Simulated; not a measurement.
# K2CuYO6, PBE: a self-consistent calculation at fixed positions

Program: an electronic-structure code (development build), plane waves with its own PAW datasets. The cell is a known structure type with other elements put in, then strained and with its atoms displaced. It was generated, and needn't be a real material.

## Input

Lengths are in Å, energies in eV and positions fractional. Keys for the starting density, mixing and convergence are left out.

```yaml
crystal:
  lattice:
    - [-0.040921, 4.188897, 4.027761]
    - [3.968926, -0.050587, 4.037427]
    - [4.069077, 4.298714, -0.150738]
  atoms:
    - { symbol: K, position: [0.227627, 0.230049, 0.256406] }
    - { symbol: K, position: [0.766087, 0.726177, 0.765784] }
    - { symbol: Cu, position: [0.994068, 0.00721, 0.995511] }
    - { symbol: "Y", position: [0.496392, 0.493587, 0.50688] }
    - { symbol: O, position: [0.746228, 0.265626, 0.224664] }
    - { symbol: O, position: [0.255863, 0.751161, 0.22251] }
    - { symbol: O, position: [0.241973, 0.78838, 0.741815] }
    - { symbol: O, position: [0.749951, 0.289821, 0.744636] }
    - { symbol: O, position: [0.230041, 0.257119, 0.777492] }
    - { symbol: O, position: [0.784268, 0.749439, 0.212524] }
kpoints:
  mp_grid: { grid: [4, 4, 4], shift: [0.0, 0.0, 0.5] }
magnetization:
  spin_polarized: false
scf:
  occupations: { method: fermi_dirac }
  lower_state_search: "off"
hamiltonian:
  pseudopotentials: { kind: paw }
  xc: pbe
basis:
  ecutwfc: 420
```

## Result

- Free energy: -16949.5259 eV per cell, -1694.9526 eV per atom (its zero depends on the PAW datasets)
- Energy extrapolated to zero smearing: -16949.3427 eV per cell
- Valence electrons: 84
- k-points at the start of the run: 32
- Spin: not polarised

Electrons near each atom are the smooth valence density's integral over a sphere (radii in Å: K 1.40, Cu 1.40, Y 1.40, O 0.95). The spheres may overlap, only waves up to 11 Å⁻¹ are summed, and the values aren't ionic charges.

| Atom | Electrons |
|---|---|
| K 1 | 7.89 |
| K 2 | 7.89 |
| Cu 3 | 19.07 |
| Y 4 | 9.44 |
| O 5 | 5.52 |
| O 6 | 5.44 |
| O 7 | 5.51 |
| O 8 | 5.49 |
| O 9 | 5.53 |
| O 10 | 5.48 |

Long-wave Fourier components of the smooth valence density, as its integral over the cell times exp(-iG·r), in electrons:

| h k l | d, Å | Re | Im |
|---|---|---|---|
| 0 0 1 | 4.914 | 12.8 | 1.02 |
| 0 1 0 | 4.754 | 7.83 | -1.07 |
| 1 0 0 | 4.748 | 12.2 | 0.41 |
| 1 1 1 | 4.681 | 9.41 | -0.08 |
| 1 0 1 | 4.266 | 20.8 | 2.00 |
| 1 1 0 | 4.104 | 20.6 | -3.87 |
| 0 1 1 | 4.037 | 20.1 | -0.64 |
| 0 1 -1 | 3.015 | 20.6 | 1.60 |
| 1 1 2 | 2.952 | 20.5 | -0.49 |
| 1 0 -1 | 2.929 | 20.8 | 1.52 |
| 1 -1 0 | 2.913 | 20.3 | -3.03 |
| 2 1 1 | 2.903 | 20.0 | 3.36 |
| 1 2 1 | 2.830 | 19.4 | 2.79 |
| 1 0 2 | 2.596 | 8.93 | 1.74 |

This state isn't known to be the ground state.
